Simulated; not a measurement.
# Hf2SnOSi2, PBE0: a self-consistent calculation at fixed positions

Program: an electronic-structure code (development build), plane waves with its own PAW datasets. The cell is a crystal's, with a point defect. It was generated, and needn't be a real material.

## Input

Lengths are in Å, energies in eV and positions fractional. Keys for the starting density, mixing and convergence are left out.

```yaml
crystal:
  lattice:
    - [3.663942, -0.013164, -0.002893]
    - [-0.013164, 3.928955, -0.083747]
    - [-0.006517, -0.188669, 8.254174]
  atoms:
    - { symbol: Hf, position: [0.976848, 0.498684, 0.265256] }
    - { symbol: Hf, position: [0.529238, 0.006504, 0.733014] }
    - { symbol: Sn, position: [0.004804, 0.510344, 0.631431] }
    - { symbol: O, position: [0.485985, 0.017653, 0.369509] }
    - { symbol: Si, position: [0.980464, 0.982166, 0.001978] }
    - { symbol: Si, position: [0.506597, 0.499687, 0.003087] }
kpoints:
  mp_grid: { grid: [3, 3, 1], shift: [0, 0, 0] }
magnetization:
  spin_polarized: false
scf:
  occupations: { method: fermi_dirac, width: 0.0809 }
hamiltonian:
  pseudopotentials: { kind: paw }
  xc: pbe0
total_charge: 1
basis:
  ecutwfc: 420
```

## Result

The hybrid ran on the mesh above. Its free energy and density were then corrected to a 5×5×3 mesh, by adding the change that a PBE run showed between the two meshes.

- Free energy: -39317.2627 eV per cell, -6552.8771 eV per atom (its zero depends on the PAW datasets)
- Valence electrons: 79
- k-points at the start of the run: 5
- Spin: not polarised

Electrons near each atom are the smooth valence density's integral over a sphere (radii in Å: Hf 1.40, Sn 1.40, O 0.95, Si 1.40). The spheres may overlap, only waves up to 11 Å⁻¹ are summed, and the values aren't ionic charges.

| Atom | Electrons |
|---|---|
| Hf 1 | 23.40 |
| Hf 2 | 23.84 |
| Sn 3 | 12.35 |
| O 4 | 5.37 |
| Si 5 | 3.19 |
| Si 6 | 3.20 |

Long-wave Fourier components of the smooth valence density, as its integral over the cell times exp(-iG·r), in electrons:

| h k l | d, Å | Re | Im |
|---|---|---|---|
| 0 0 1 | 8.248 | -10.8 | 5.11 |
| 0 0 2 | 4.124 | -37.3 | -5.71 |
| 0 1 0 | 3.926 | -4.59 | -0.73 |
| 1 0 0 | 3.664 | 4.43 | 5.92 |
| 0 1 -1 | 3.607 | 2.86 | -27.5 |
| 0 1 1 | 3.486 | 2.33 | 27.4 |
| 1 0 -1 | 3.351 | -1.72 | 26.2 |
| 1 0 1 | 3.346 | -3.36 | -25.9 |
| 0 1 -2 | 2.908 | -0.54 | -4.69 |
| 0 1 2 | 2.783 | 1.22 | 6.27 |
| 0 0 3 | 2.749 | 20.1 | 1.86 |
| 1 0 -2 | 2.741 | -0.72 | 0.26 |
| 1 0 2 | 2.737 | -0.08 | -10.3 |
| 1 -1 0 | 2.688 | -41.5 | -1.03 |

This state isn't known to be the ground state.
